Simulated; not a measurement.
# Se8Al3Li4, PBE: a self-consistent calculation at fixed positions

Program: an electronic-structure code (development build), plane waves with its own PAW datasets. The cell is a crystal's, with a point defect. It was generated, and needn't be a real material.

## Input

Lengths are in Å, energies in eV and positions fractional. Keys for the starting density, mixing and convergence are left out.

```yaml
crystal:
  lattice:
    - [6.677805, -0.085034, 0.069655]
    - [-0.103018, 8.154225, -0.039027]
    - [0.066601, -0.030801, 6.383364]
  atoms:
    - { symbol: Se, position: [0.078783, 0.148336, 0.622864] }
    - { symbol: Se, position: [0.936178, 0.901392, 0.14592] }
    - { symbol: Se, position: [0.426459, 0.626708, 0.170363] }
    - { symbol: Se, position: [0.59366, 0.420996, 0.649055] }
    - { symbol: Se, position: [0.382051, 0.098093, 0.127104] }
    - { symbol: Se, position: [0.539941, 0.871492, 0.657024] }
    - { symbol: Se, position: [0.116074, 0.595586, 0.630134] }
    - { symbol: Se, position: [0.889416, 0.336504, 0.130803] }
    - { symbol: Al, position: [0.073949, 0.116568, 0.006668] }
    - { symbol: Al, position: [0.930656, 0.880601, 0.505805] }
    - { symbol: Al, position: [0.421397, 0.630771, 0.525106] }
    - { symbol: Li, position: [0.077992, 0.611508, 0.009718] }
    - { symbol: Li, position: [0.916655, 0.395011, 0.517458] }
    - { symbol: Li, position: [0.410238, 0.096672, 0.518865] }
    - { symbol: Li, position: [0.591437, 0.870136, 0.009923] }
kpoints:
  mp_grid: { grid: [3, 3, 3], shift: [0.0, 0.5, 0.0] }
magnetization:
  spin_polarized: false
scf:
  occupations: { method: fermi_dirac }
  lower_state_search: "off"
hamiltonian:
  pseudopotentials: { kind: paw }
  xc: pbe
basis:
  ecutwfc: 420
```

## Result

- Free energy: -46192.7362 eV per cell, -3079.5157 eV per atom (its zero depends on the PAW datasets)
- Energy extrapolated to zero smearing: -46192.5780 eV per cell
- Valence electrons: 149
- k-points at the start of the run: 14
- Spin: not polarised

Electrons near each atom are the smooth valence density's integral over a sphere (radii in Å: Se 1.40, Al 1.40, Li 1.40). The spheres may overlap, only waves up to 11 Å⁻¹ are summed, and the values aren't ionic charges.

| Atom | Electrons |
|---|---|
| Se 1 | 15.12 |
| Se 2 | 15.32 |
| Se 3 | 15.00 |
| Se 4 | 14.99 |
| Se 5 | 15.03 |
| Se 6 | 15.22 |
| Se 7 | 15.25 |
| Se 8 | 14.95 |
| Al 9 | 2.73 |
| Al 10 | 1.93 |
| Al 11 | 2.95 |
| Li 12 | 2.74 |
| Li 13 | 3.26 |
| Li 14 | 3.03 |
| Li 15 | 3.09 |

Long-wave Fourier components of the smooth valence density, as its integral over the cell times exp(-iG·r), in electrons:

| h k l | d, Å | Re | Im |
|---|---|---|---|
| 0 1 0 | 8.152 | 1.59 | 0.22 |
| 1 0 0 | 6.675 | 0.17 | -7.26 |
| 0 0 1 | 6.382 | -3.08 | -0.23 |
| 1 -1 0 | 5.230 | -2.35 | 10.3 |
| 1 1 0 | 5.102 | 5.63 | -18.1 |
| 0 1 -1 | 5.048 | 10.0 | 7.56 |
| 0 1 1 | 5.003 | 9.78 | -8.05 |
| 1 0 1 | 4.661 | 2.60 | -0.29 |
| 1 0 -1 | 4.566 | 0.67 | 8.24 |
| 1 -1 1 | 4.090 | -2.43 | -7.70 |
| 0 2 0 | 4.076 | 11.2 | -3.27 |
| 1 1 1 | 4.005 | 1.76 | -6.34 |
| 1 -1 -1 | 4.002 | 2.33 | 1.06 |
| 1 1 -1 | 3.966 | -0.67 | 9.64 |

This state isn't known to be the ground state.
